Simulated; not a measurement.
# V2Na2Sb2, r2SCAN: a self-consistent calculation at fixed positions

Program: an electronic-structure code (development build), plane waves with its own PAW datasets. The cell is a known structure type with other elements put in, at an estimated volume. It was generated, and needn't be a real material.

## Input

Lengths are in Å, energies in eV and positions fractional. Keys for the starting density, mixing and convergence are left out.

```yaml
crystal:
  lattice:
    - [4.478773, 0.0, 0.0]
    - [0.0, 4.478773, 0.0]
    - [0.0, 0.0, 7.555407]
  atoms:
    - { symbol: V, position: [0.75, 0.25, 0.5], spin: 2.0 }
    - { symbol: V, position: [0.25, 0.75, 0.5], spin: 2.0 }
    - { symbol: Na, position: [0.25, 0.25, 0.153] }
    - { symbol: Na, position: [0.75, 0.75, 0.847] }
    - { symbol: Sb, position: [0.25, 0.25, 0.721] }
    - { symbol: Sb, position: [0.75, 0.75, 0.279] }
kpoints:
  mp_grid: { grid: [4, 4, 3], shift: [0.0, 0.0, 0.0] }
magnetization:
  spin_polarized: true
scf:
  occupations: { method: fermi_dirac }
hamiltonian:
  pseudopotentials: { kind: paw }
  xc: r2scan
basis:
  ecutwfc: 500
```

## Result

- Free energy: -21811.6822 eV per cell, -3635.2804 eV per atom (its zero depends on the PAW datasets)
- Energy extrapolated to zero smearing: -21811.6453 eV per cell
- Valence electrons: 74
- k-points at the start of the run: 12
- Spin: collinear
- Total spin moment of the cell: about 5.9 μB

Electrons near each atom are the smooth valence density's integral over a sphere (radii in Å: V 1.40, Na 1.40, Sb 1.40). The spheres may overlap, only waves up to 11 Å⁻¹ are summed, and the values aren't ionic charges. The spin moments are the program's own, from other spheres that don't overlap.

| Atom | Electrons | Spin moment, μB |
|---|---|---|
| V 1 | 11.92 | 2.66 |
| V 2 | 11.92 | 2.66 |
| Na 3 | 8.23 | 0.02 |
| Na 4 | 8.23 | 0.02 |
| Sb 5 | 13.28 | -0.15 |
| Sb 6 | 13.28 | -0.15 |

Long-wave Fourier components of the smooth valence density, as its integral over the cell times exp(-iG·r), in electrons:

| h k l | d, Å | Re | Im |
|---|---|---|---|
| 0 0 1 | 7.555 | -19.3 | 0.00 |
| 0 1 1 | 3.853 | 9.17 | 0.00 |
| 0 1 -1 | 3.853 | -9.17 | 0.00 |
| 1 0 1 | 3.853 | 9.17 | 0.00 |
| 1 0 -1 | 3.853 | -9.17 | 0.00 |
| 0 0 2 | 3.778 | -5.58 | 0.00 |
| 1 1 0 | 3.167 | -14.9 | 0.00 |
| 1 -1 0 | 3.167 | 14.9 | 0.00 |
| 1 1 1 | 2.921 | -20.8 | 0.00 |
| 1 1 -1 | 2.921 | -20.8 | 0.00 |
| 1 -1 1 | 2.921 | 20.8 | 0.00 |
| 1 -1 -1 | 2.921 | 20.8 | 0.00 |
| 0 1 2 | 2.888 | -18.4 | 0.00 |
| 0 1 -2 | 2.888 | 18.4 | 0.00 |

This state isn't known to be the ground state.
